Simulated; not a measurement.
# Ca4Cd2As4, PBE: a self-consistent calculation at fixed positions

Program: an electronic-structure code (development build), plane waves with its own PAW datasets. The cell is a slab in vacuum. It was generated, and needn't be a real material.

## Input

Lengths are in Å, energies in eV and positions fractional. Keys for the starting density, mixing and convergence are left out.

```yaml
crystal:
  lattice:
    - [4.245926, 0.0, 0.0]
    - [0.167025, -6.925765, 0.0]
    - [0.0, 0.0, 23.58350907]
  atoms:
    - { symbol: Ca, position: [0.343739, 0.418178, 0.36042134] }
    - { symbol: Ca, position: [0.828531, 0.946616, 0.42292724] }
    - { symbol: Ca, position: [0.857608, 0.838744, 0.58965337] }
    - { symbol: Ca, position: [0.887044, 0.274936, 0.5474279] }
    - { symbol: Cd, position: [0.249605, 0.659443, 0.49362422] }
    - { symbol: Cd, position: [0.345229, 0.143095, 0.63957866] }
    - { symbol: As, position: [0.299442, 0.010269, 0.53399338] }
    - { symbol: As, position: [0.297104, 0.525922, 0.60427075] }
    - { symbol: As, position: [0.404149, 0.039678, 0.36121913] }
    - { symbol: As, position: [0.881013, 0.519303, 0.43822584] }
kpoints:
  mp_grid: { grid: [4, 3, 1], shift: [0.5, 0.0, 0.0] }
magnetization:
  spin_polarized: false
scf:
  occupations: { method: fermi_dirac }
  lower_state_search: "off"
hamiltonian:
  pseudopotentials: { kind: paw }
  xc: pbe
efield:
  axis: 3
  dipole_correction: true
basis:
  ecutwfc: 420
```

## Result

- Free energy: -43203.0056 eV per cell, -4320.3006 eV per atom (its zero depends on the PAW datasets)
- Energy extrapolated to zero smearing: -43202.8769 eV per cell
- Valence electrons: 140
- k-points at the start of the run: 6
- Spin: not polarised

Electrons near each atom are the smooth valence density's integral over a sphere (radii in Å: Ca 1.40, Cd 1.40, As 1.40). The spheres may overlap, only waves up to 11 Å⁻¹ are summed, and the values aren't ionic charges.

| Atom | Electrons |
|---|---|
| Ca 1 | 8.49 |
| Ca 2 | 8.63 |
| Ca 3 | 8.60 |
| Ca 4 | 8.63 |
| Cd 5 | 19.01 |
| Cd 6 | 18.73 |
| As 7 | 14.31 |
| As 8 | 14.02 |
| As 9 | 14.11 |
| As 10 | 14.29 |

Long-wave Fourier components of the smooth valence density, as the integral over the cell of the density times exp(-iG·r), in electrons:

| h k l | d, Å | Re | Im |
|---|---|---|---|
| 0 0 1 | 23.584 | -115 | 5.64 |
| 0 0 2 | 11.792 | 56.3 | -9.75 |
| 0 0 3 | 7.861 | 0.69 | 10.8 |
| 0 1 0 | 6.926 | 5.41 | -1.90 |
| 0 1 1 | 6.645 | 4.13 | -2.05 |
| 0 1 -1 | 6.645 | -6.08 | -6.57 |
| 0 1 2 | 5.972 | -15.8 | 13.0 |
| 0 1 -2 | 5.972 | -0.75 | 22.0 |
| 0 0 4 | 5.896 | -27.2 | -7.96 |
| 0 1 3 | 5.197 | 20.6 | -18.9 |
| 0 1 -3 | 5.197 | 7.02 | -33.2 |
| 0 0 5 | 4.717 | 19.2 | 2.48 |
| 0 1 4 | 4.489 | -15.6 | 11.3 |
| 0 1 -4 | 4.489 | -5.18 | 33.2 |

This state isn't known to be the ground state.
